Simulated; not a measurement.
# Rb2Pa2F12, a composed functional: a self-consistent calculation at fixed positions

Program: an electronic-structure code (development build), plane waves with its own PAW datasets. The cell is strained, with displaced atoms. It was generated, and needn't be a real material.

## Input

Lengths are in Å, energies in eV and positions fractional. Keys for the starting density, mixing and convergence are left out.

```yaml
crystal:
  lattice:
    - [4.022928, 6.002518, -0.072085]
    - [4.10093, -6.054724, 0.007732]
    - [0.046862, 0.038902, -5.909068]
  atoms:
    - { symbol: Rb, position: [0.255061, 0.733554, 0.542145] }
    - { symbol: Rb, position: [0.762214, 0.255047, 0.472738] }
    - { symbol: Pa, position: [0.517907, 0.99858, 0.024606] }
    - { symbol: Pa, position: [0.009062, 0.506107, 0.013303] }
    - { symbol: F, position: [0.421707, 0.572064, 0.864042] }
    - { symbol: F, position: [0.079812, 0.922614, 0.858379] }
    - { symbol: F, position: [0.561644, 0.439048, 0.137908] }
    - { symbol: F, position: [0.917735, 0.077803, 0.146696] }
    - { symbol: F, position: [0.683246, 0.930746, 0.750192] }
    - { symbol: F, position: [0.797065, 0.573666, 0.759566] }
    - { symbol: F, position: [0.908742, 0.677554, 0.236061] }
    - { symbol: F, position: [0.570929, 0.831615, 0.270823] }
    - { symbol: F, position: [0.321177, 0.073566, 0.248961] }
    - { symbol: F, position: [0.190649, 0.419671, 0.260925] }
    - { symbol: F, position: [0.066011, 0.330929, 0.75379] }
    - { symbol: F, position: [0.436702, 0.180409, 0.766242] }
kpoints:
  mp_grid: { grid: [3, 3, 3], shift: [0.0, 0.0, 0.5] }
magnetization:
  spin_polarized: false
scf:
  occupations: { method: fermi_dirac }
  lower_state_search: "off"
hamiltonian:
  pseudopotentials: { kind: paw }
  xc: { exchange: r2scan, correlation: pbe }
basis:
  ecutwfc: 500
```

## Result

- Free energy: -43592.5821 eV per cell, -2724.5364 eV per atom (its zero depends on the PAW datasets)
- Energy extrapolated to zero smearing: -43592.5440 eV per cell
- Valence electrons: 128
- k-points at the start of the run: 14
- Spin: not polarised

Electrons near each atom are the smooth valence density's integral over a sphere (radii in Å: Rb 1.40, Pa 1.40, F 0.96). The spheres may overlap, only waves up to 11 Å⁻¹ are summed, and the values aren't ionic charges.

| Atom | Electrons |
|---|---|
| Rb 1 | 7.52 |
| Rb 2 | 7.52 |
| Pa 3 | 9.64 |
| Pa 4 | 9.53 |
| F 5 | 6.59 |
| F 6 | 6.59 |
| F 7 | 6.57 |
| F 8 | 6.61 |
| F 9 | 6.70 |
| F 10 | 6.64 |
| F 11 | 6.69 |
| F 12 | 6.75 |
| F 13 | 6.69 |
| F 14 | 6.68 |
| F 15 | 6.71 |
| F 16 | 6.66 |

Long-wave Fourier components of the smooth valence density, as the integral over the cell of the density times exp(-iG·r), in electrons:

| h k l | d, Å | Re | Im |
|---|---|---|---|
| 0 1 0 | 6.777 | -1.29 | 0.32 |
| 1 0 0 | 6.696 | -1.73 | 1.45 |
| 1 -1 0 | 6.028 | -14.3 | 3.29 |
| 0 0 1 | 5.908 | 22.3 | -1.54 |
| 1 0 1 | 4.476 | -0.69 | 0.85 |
| 0 1 1 | 4.466 | -0.61 | -1.05 |
| 0 1 -1 | 4.441 | 0.10 | 1.61 |
| 1 0 -1 | 4.386 | 0.46 | -0.39 |
| 1 -1 1 | 4.248 | 7.99 | -2.70 |
| 1 -1 -1 | 4.191 | 5.92 | -1.87 |
| 1 1 0 | 4.061 | -15.9 | 1.29 |
| 1 -2 0 | 3.621 | -3.26 | -0.43 |
| 2 -1 0 | 3.583 | -0.10 | 0.54 |
| 0 2 0 | 3.389 | 16.8 | -0.68 |

This state isn't known to be the ground state.
